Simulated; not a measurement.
# Hf8Sn7BiNi8, a composed functional +U: a self-consistent calculation at fixed positions

Program: an electronic-structure code (development build), plane waves with its own PAW datasets. The cell is a crystal's, with a point defect. It was generated, and needn't be a real material.

## Input

Lengths are in Å, energies in eV and positions fractional. Keys for the starting density, mixing and convergence are left out.

```yaml
crystal:
  lattice:
    - [-6.100654, -6.128515, 0.207734]
    - [3.022252, -0.283525, 9.117437]
    - [-6.18478, -0.123608, 6.12505]
  atoms:
    - { symbol: Hf, position: [0.763561, 0.133984, 0.062893] }
    - { symbol: Hf, position: [0.24744, 0.124074, 0.56451] }
    - { symbol: Hf, position: [0.763843, 0.127208, 0.552185] }
    - { symbol: Hf, position: [0.752927, 0.627382, 0.307781] }
    - { symbol: Hf, position: [0.248338, 0.12454, 0.074974] }
    - { symbol: Hf, position: [0.247684, 0.630179, 0.812229] }
    - { symbol: Hf, position: [0.747955, 0.61808, 0.812131] }
    - { symbol: Hf, position: [0.262601, 0.631931, 0.303687] }
    - { symbol: Sn, position: [0.010438, 0.006457, 0.994518] }
    - { symbol: Sn, position: [0.49361, 0.991414, 0.502506] }
    - { symbol: Sn, position: [0.993664, 0.00112, 0.507024] }
    - { symbol: Sn, position: [0.011069, 0.503067, 0.242812] }
    - { symbol: Sn, position: [0.477533, 0.981112, 0.027762] }
    - { symbol: Sn, position: [0.501109, 0.500796, 0.745017] }
    - { symbol: Sn, position: [0.997469, 0.499248, 0.758956] }
    - { symbol: Bi, position: [0.499011, 0.499096, 0.257659] }
    - { symbol: Ni, position: [0.504356, 0.268431, 0.101409] }
    - { symbol: Ni, position: [0.00815, 0.258419, 0.622435] }
    - { symbol: Ni, position: [0.502088, 0.250486, 0.606362] }
    - { symbol: Ni, position: [0.494297, 0.755849, 0.380634] }
    - { symbol: Ni, position: [0.992782, 0.250162, 0.125077] }
    - { symbol: Ni, position: [0.995251, 0.745017, 0.881127] }
    - { symbol: Ni, position: [0.504558, 0.747469, 0.882461] }
    - { symbol: Ni, position: [0.005657, 0.745736, 0.370954] }
kpoints:
  mp_grid: { grid: [3, 3, 3], shift: [0.5, 0.0, 0.5] }
magnetization:
  spin_polarized: false
scf:
  occupations: { method: gaussian, width: 0.0168 }
  lower_state_search: "off"
hamiltonian:
  pseudopotentials: { kind: paw }
  xc: { exchange: { b88: 0.22, rpw86: 0.78 }, correlation: lda }
  hubbard:
    projectors: all-electron-ortho-atomic
    sites: [{ species: Ni, l: d, u_eff: 6.45 }]
basis:
  ecutwfc: 420
```

## Result

- Free energy: -229498.3451 eV per cell, -9562.4310 eV per atom (its zero depends on the PAW datasets)
- Energy extrapolated to zero smearing: -229498.3435 eV per cell
- Valence electrons: 465
- k-points at the start of the run: 14
- Spin: not polarised

Electrons near each atom are the smooth valence density's integral over a sphere (radii in Å: Hf 1.40, Sn 1.40, Bi 1.40, Ni 1.38). The spheres may overlap, only waves up to 11 Å⁻¹ are summed, and the values aren't ionic charges.

| Atom | Electrons |
|---|---|
| Hf 1 | 24.29 |
| Hf 2 | 24.31 |
| Hf 3 | 24.24 |
| Hf 4 | 24.28 |
| Hf 5 | 24.27 |
| Hf 6 | 24.35 |
| Hf 7 | 24.33 |
| Hf 8 | 24.43 |
| Sn 9 | 12.73 |
| Sn 10 | 12.73 |
| Sn 11 | 12.81 |
| Sn 12 | 12.72 |
| Sn 13 | 12.69 |
| Sn 14 | 12.71 |
| Sn 15 | 12.75 |
| Bi 16 | 13.39 |
| Ni 17 | 17.86 |
| Ni 18 | 17.81 |
| Ni 19 | 17.77 |
| Ni 20 | 17.84 |
| Ni 21 | 17.89 |
| Ni 22 | 17.86 |
| Ni 23 | 17.84 |
| Ni 24 | 17.82 |

Eigenvalues of the Hubbard occupation matrices (for one spin):

- Ni 17 3d: 0.90 0.91 0.91 0.92 0.93
- Ni 18 3d: 0.90 0.91 0.92 0.92 0.92
- Ni 19 3d: 0.90 0.91 0.91 0.92 0.93
- Ni 20 3d: 0.90 0.91 0.92 0.92 0.92
- Ni 21 3d: 0.90 0.90 0.92 0.92 0.92
- Ni 22 3d: 0.91 0.91 0.92 0.92 0.92
- Ni 23 3d: 0.90 0.92 0.92 0.92 0.93
- Ni 24 3d: 0.90 0.90 0.92 0.92 0.92

Long-wave Fourier components of the smooth valence density, as its integral over the cell times exp(-iG·r), in electrons:

| h k l | d, Å | Re | Im |
|---|---|---|---|
| 1 0 1 | 7.441 | 1.14 | 3.59 |
| 0 1 1 | 7.276 | -4.59 | -0.52 |
| 0 1 0 | 7.230 | -4.58 | 1.60 |
| 1 -1 0 | 6.889 | 0.87 | 1.83 |
| 1 0 0 | 6.170 | 2.74 | -2.89 |
| 1 1 1 | 5.775 | 2.09 | -4.86 |
| 0 0 1 | 5.652 | 1.60 | -5.54 |
| 1 -1 1 | 4.746 | 1.45 | -0.37 |
| 0 2 1 | 4.728 | -2.61 | 3.49 |
| 1 1 2 | 4.351 | -0.89 | 4.77 |
| 1 -2 0 | 4.298 | -0.37 | 10.4 |
| 2 0 1 | 4.175 | 5.90 | 1.27 |
| 2 -1 1 | 4.104 | -5.76 | 0.90 |
| 1 -1 -1 | 4.071 | -2.80 | -5.55 |

This state isn't known to be the ground state.
